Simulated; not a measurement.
# Rb2I6In2, PBE: a self-consistent calculation at fixed positions

Program: an electronic-structure code (development build), plane waves with its own PAW datasets. The cell is a known structure type with other elements put in, at an estimated volume. It was generated, and needn't be a real material.

## Input

Lengths are in Å, energies in eV and positions fractional. Keys for the starting density, mixing and convergence are left out.

```yaml
crystal:
  lattice:
    - [4.092347, 7.088152, 0.0]
    - [-4.092347, 7.088152, 0.0]
    - [0.0, 0.0, 6.824608]
  atoms:
    - { symbol: Rb, position: [0.3333, 0.3334, 0.25] }
    - { symbol: Rb, position: [0.6666, 0.6667, 0.75] }
    - { symbol: I, position: [0.169, 0.662, 0.75] }
    - { symbol: I, position: [0.338, 0.831, 0.25] }
    - { symbol: I, position: [0.169, 0.169, 0.75] }
    - { symbol: I, position: [0.831, 0.338, 0.25] }
    - { symbol: I, position: [0.662, 0.169, 0.75] }
    - { symbol: I, position: [0.831, 0.831, 0.25] }
    - { symbol: In, position: [0.0, 0.0, 0.0] }
    - { symbol: In, position: [0.0, 0.0, 0.5] }
kpoints:
  mp_grid: { grid: [3, 3, 3], shift: [0.0, 0.0, 0.5] }
magnetization:
  spin_polarized: false
scf:
  occupations: { method: fermi_dirac, width: 0.0603 }
  lower_state_search: "off"
hamiltonian:
  pseudopotentials: { kind: paw }
  xc: pbe
total_charge: -1
basis:
  ecutwfc: 420
```

## Result

- Free energy: -62808.5807 eV per cell, -6280.8581 eV per atom (its zero depends on the PAW datasets)
- Energy extrapolated to zero smearing: -62808.5659 eV per cell
- Valence electrons: 147
- k-points at the start of the run: 8
- Spin: not polarised

Electrons near each atom are the smooth valence density's integral over a sphere (radii in Å: Rb 1.40, I 1.40, In 1.40). The spheres may overlap, only waves up to 11 Å⁻¹ are summed, and the values aren't ionic charges.

| Atom | Electrons |
|---|---|
| Rb 1 | 7.44 |
| Rb 2 | 7.44 |
| I 3 | 15.17 |
| I 4 | 15.17 |
| I 5 | 15.17 |
| I 6 | 15.17 |
| I 7 | 15.17 |
| I 8 | 15.17 |
| In 9 | 11.56 |
| In 10 | 11.56 |

Long-wave Fourier components of the smooth valence density, as its integral over the cell times exp(-iG·r), in electrons:

| h k l | d, Å | Re | Im |
|---|---|---|---|
| 0 1 0 | 7.088 | 29.4 | 0.00 |
| 1 0 0 | 7.088 | 29.4 | 0.00 |
| 1 1 0 | 7.088 | 29.4 | 0.00 |
| 0 1 1 | 4.916 | 13.7 | 0.00 |
| 0 1 -1 | 4.916 | -13.7 | 0.00 |
| 1 0 1 | 4.916 | 13.7 | 0.00 |
| 1 0 -1 | 4.916 | -13.7 | 0.00 |
| 1 1 1 | 4.916 | -13.7 | 0.00 |
| 1 1 -1 | 4.916 | 13.7 | 0.00 |
| 1 -1 0 | 4.092 | 4.77 | 0.01 |
| 1 2 0 | 4.092 | 4.77 | 0.00 |
| 2 1 0 | 4.092 | 4.77 | 0.00 |
| 0 2 0 | 3.544 | -22.4 | 0.00 |
| 2 0 0 | 3.544 | -22.4 | 0.00 |

This state isn't known to be the ground state.
